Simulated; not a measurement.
# GdRh5, a composed functional: a self-consistent calculation at fixed positions

Program: an electronic-structure code (development build), plane waves with its own PAW datasets. The cell is a known structure type with other elements put in, at an estimated volume. It was generated, and needn't be a real material.

## Input

Lengths are in Å, energies in eV and positions fractional. Keys for the starting density, mixing and convergence are left out.

```yaml
crystal:
  lattice:
    - [2.637363, 4.568046, 0.0]
    - [-2.637363, 4.568046, 0.0]
    - [0.0, 0.0, 4.106256]
  atoms:
    - { symbol: Gd, position: [0.0, 0.0, 0.0] }
    - { symbol: Rh, position: [0.3333, 0.3334, 0.0] }
    - { symbol: Rh, position: [0.6666, 0.6667, 0.0] }
    - { symbol: Rh, position: [0.5, 0.5, 0.5] }
    - { symbol: Rh, position: [0.5, 0.0, 0.5] }
    - { symbol: Rh, position: [0.0, 0.5, 0.5] }
kpoints:
  mp_grid: { grid: [4, 4, 5], shift: [0.0, 0.0, 0.0] }
magnetization:
  spin_polarized: false
scf:
  occupations: { method: tetrahedron }
  lower_state_search: "off"
hamiltonian:
  pseudopotentials: { kind: paw }
  xc:
    exchange: { pbe: { weight: 1.0, kappa: 0.632, mu: 0.2077 } }
    correlation: lda
basis:
  ecutwfc: 420
```

## Result

- Free energy: -41586.1443 eV per cell, -6931.0241 eV per atom (its zero depends on the PAW datasets)
- Valence electrons: 103
- k-points at the start of the run: 21
- Spin: not polarised

Electrons near each atom are the smooth valence density's integral over a sphere (radii in Å: Gd 1.40, Rh 1.40). The spheres may overlap, only waves up to 11 Å⁻¹ are summed, and the values aren't ionic charges.

| Atom | Electrons |
|---|---|
| Gd 1 | 15.86 |
| Rh 2 | 16.56 |
| Rh 3 | 16.56 |
| Rh 4 | 16.54 |
| Rh 5 | 16.54 |
| Rh 6 | 16.54 |

Long-wave Fourier components of the smooth valence density, as its integral over the cell times exp(-iG·r), in electrons:

| h k l | d, Å | Re | Im |
|---|---|---|---|
| 0 1 0 | 4.568 | -13.7 | 0.00 |
| 1 0 0 | 4.568 | -13.7 | 0.00 |
| 1 1 0 | 4.568 | -13.7 | 0.00 |
| 0 0 1 | 4.106 | 0.03 | 0.00 |
| 0 1 1 | 3.054 | 10.7 | 0.00 |
| 0 1 -1 | 3.054 | 10.7 | 0.00 |
| 1 0 1 | 3.054 | 10.7 | 0.00 |
| 1 0 -1 | 3.054 | 10.7 | 0.00 |
| 1 1 1 | 3.054 | 10.7 | 0.00 |
| 1 1 -1 | 3.054 | 10.7 | 0.00 |
| 1 -1 0 | 2.637 | 18.7 | 0.01 |
| 1 2 0 | 2.637 | 18.7 | -0.01 |
| 2 1 0 | 2.637 | 18.7 | 0.01 |
| 0 2 0 | 2.284 | 24.0 | 0.01 |

A later search on this cell and these settings reached a state 21 meV per atom lower, so the state above isn't the ground state.
